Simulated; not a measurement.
# Cr2Ge2Sm, r2SCAN +U: a self-consistent calculation at fixed positions

Program: an electronic-structure code (development build), plane waves with its own PAW datasets. The cell is a known structure type with other elements put in, at an estimated volume. It was generated, and needn't be a real material.

## Input

Lengths are in Å, energies in eV and positions fractional. Keys for the starting density, mixing and convergence are left out.

```yaml
crystal:
  lattice:
    - [0.0, 4.08086863, 0.0]
    - [4.08086863, 0.0, 0.0]
    - [2.04043481, 2.04043481, -4.96085162]
  atoms:
    - { symbol: Cr, position: [0.75, 0.25, 0.5], spin: 3.0 }
    - { symbol: Cr, position: [0.25, 0.75, 0.5], spin: -3.0 }
    - { symbol: Ge, position: [0.375, 0.375, 0.25] }
    - { symbol: Ge, position: [0.625, 0.625, 0.75] }
    - { symbol: Sm, position: [0.0, 0.0, 0.0], spin: 5.0 }
kpoints:
  mp_grid: { grid: [5, 5, 4], shift: [0.5, 0.5, 0.0] }
magnetization:
  spin_polarized: true
scf:
  occupations: { method: fermi_dirac }
hamiltonian:
  pseudopotentials: { kind: paw }
  xc: r2scan
  hubbard:
    projectors: all-electron-ortho-atomic
    sites:
      - { species: Cr, l: d, u_eff: 2.98 }
      - { species: Sm, l: f, u_eff: 6.47 }
basis:
  ecutwfc: 500
```

## Result

- Free energy: -23626.6030 eV per cell, -4725.3206 eV per atom (its zero depends on the PAW datasets)
- Energy extrapolated to zero smearing: -23626.5771 eV per cell
- Valence electrons: 72
- k-points at the start of the run: 33
- Spin: collinear
- Total spin moment of the cell: about 5.1 μB

Electrons near each atom are the smooth valence density's integral over a sphere (radii in Å: Cr 1.40, Ge 1.40, Sm 1.40). The spheres may overlap, only waves up to 11 Å⁻¹ are summed, and the values aren't ionic charges. The spin moments are the program's own, from other spheres that don't overlap.

| Atom | Electrons | Spin moment, μB |
|---|---|---|
| Cr 1 | 13.67 | 3.38 |
| Cr 2 | 13.67 | -3.41 |
| Ge 3 | 13.59 | -0.02 |
| Ge 4 | 13.59 | -0.02 |
| Sm 5 | 13.71 | 5.12 |

Long-wave Fourier components of the smooth valence density, as its integral over the cell times exp(-iG·r), in electrons:

| h k l | d, Å | Re | Im |
|---|---|---|---|
| 0 0 1 | 4.961 | -11.5 | 0.00 |
| 0 1 0 | 3.774 | -5.05 | 0.00 |
| 0 1 1 | 3.774 | -5.05 | 0.00 |
| 1 0 0 | 3.774 | -5.05 | 0.00 |
| 1 0 1 | 3.774 | -5.05 | 0.00 |
| 1 -1 0 | 2.886 | 8.79 | 0.00 |
| 1 1 1 | 2.886 | 8.79 | 0.00 |
| 0 1 2 | 2.569 | 19.7 | 0.00 |
| 0 1 -1 | 2.569 | 19.7 | 0.00 |
| 1 0 2 | 2.569 | 19.7 | 0.00 |
| 1 0 -1 | 2.569 | 19.7 | 0.00 |
| 1 1 2 | 2.494 | 23.4 | 0.00 |
| 1 1 0 | 2.494 | 23.3 | 0.00 |
| 1 -1 1 | 2.494 | 23.4 | 0.00 |

This state isn't known to be the ground state. An open f shell has many self-consistent states, and a run often ends in a higher one.
